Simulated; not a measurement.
# Rb2Cl6Ge, r2SCAN: a self-consistent calculation at fixed positions

Program: an electronic-structure code (development build), plane waves with its own PAW datasets. The cell is a known structure type with other elements put in, at an estimated volume. It was generated, and needn't be a real material. It carries a charge of -1 e.

## Input

Lengths are in Å, energies in eV and positions fractional. Keys for the starting density, mixing and convergence are left out.

```yaml
crystal:
  lattice:
    - [6.82135, 0.0, 0.0]
    - [-3.410675, 5.907465, 0.0]
    - [0.0, 0.0, 5.614135]
  atoms:
    - { symbol: Rb, position: [0.3333, 0.6667, 0.695] }
    - { symbol: Rb, position: [0.6667, 0.3333, 0.305] }
    - { symbol: Cl, position: [0.144, 0.856, 0.213] }
    - { symbol: Cl, position: [0.144, 0.288, 0.213] }
    - { symbol: Cl, position: [0.712, 0.856, 0.213] }
    - { symbol: Cl, position: [0.856, 0.144, 0.787] }
    - { symbol: Cl, position: [0.288, 0.144, 0.787] }
    - { symbol: Cl, position: [0.856, 0.712, 0.787] }
    - { symbol: Ge, position: [0.0, 0.0, 0.0] }
kpoints:
  mp_grid: { grid: [3, 3, 3], shift: [0.0, 0.0, 0.5] }
magnetization:
  spin_polarized: false
scf:
  occupations: { method: fermi_dirac }
  lower_state_search: "off"
hamiltonian:
  pseudopotentials: { kind: paw }
  xc: r2scan
total_charge: -1
basis:
  ecutwfc: 500
```

## Result

- Free energy: -17363.4065 eV per cell, -1929.2674 eV per atom (its zero depends on the PAW datasets)
- Energy extrapolated to zero smearing: -17363.3590 eV per cell
- Valence electrons: 75
- k-points at the start of the run: 10
- Spin: not polarised

Electrons near each atom are the smooth valence density's integral over a sphere (radii in Å: Rb 1.40, Cl 1.28, Ge 1.40). The spheres may overlap, only waves up to 11 Å⁻¹ are summed, and the values aren't ionic charges.

| Atom | Electrons |
|---|---|
| Rb 1 | 7.48 |
| Rb 2 | 7.48 |
| Cl 3 | 6.48 |
| Cl 4 | 6.48 |
| Cl 5 | 6.48 |
| Cl 6 | 6.48 |
| Cl 7 | 6.48 |
| Cl 8 | 6.48 |
| Ge 9 | 14.86 |

Long-wave Fourier components of the smooth valence density, as the integral over the cell of the density times exp(-iG·r), in electrons:

| h k l | d, Å | Re | Im |
|---|---|---|---|
| 0 1 0 | 5.907 | 17.2 | 0.00 |
| 1 0 0 | 5.907 | 17.2 | 0.00 |
| 1 -1 0 | 5.907 | 17.2 | 0.00 |
| 0 0 1 | 5.614 | 15.6 | 0.00 |
| 1 0 1 | 4.069 | 18.5 | 0.00 |
| 1 0 -1 | 4.069 | 11.7 | 0.00 |
| 0 1 1 | 4.069 | 11.7 | 0.00 |
| 0 1 -1 | 4.069 | 18.5 | 0.00 |
| 1 -1 1 | 4.069 | 11.7 | 0.00 |
| 1 -1 -1 | 4.069 | 18.5 | 0.00 |
| 1 1 0 | 3.411 | 12.9 | 0.00 |
| 2 -1 0 | 3.411 | 12.9 | 0.00 |
| 1 -2 0 | 3.411 | 12.9 | 0.00 |
| 0 2 0 | 2.954 | -4.08 | 0.00 |

This state isn't known to be the ground state.
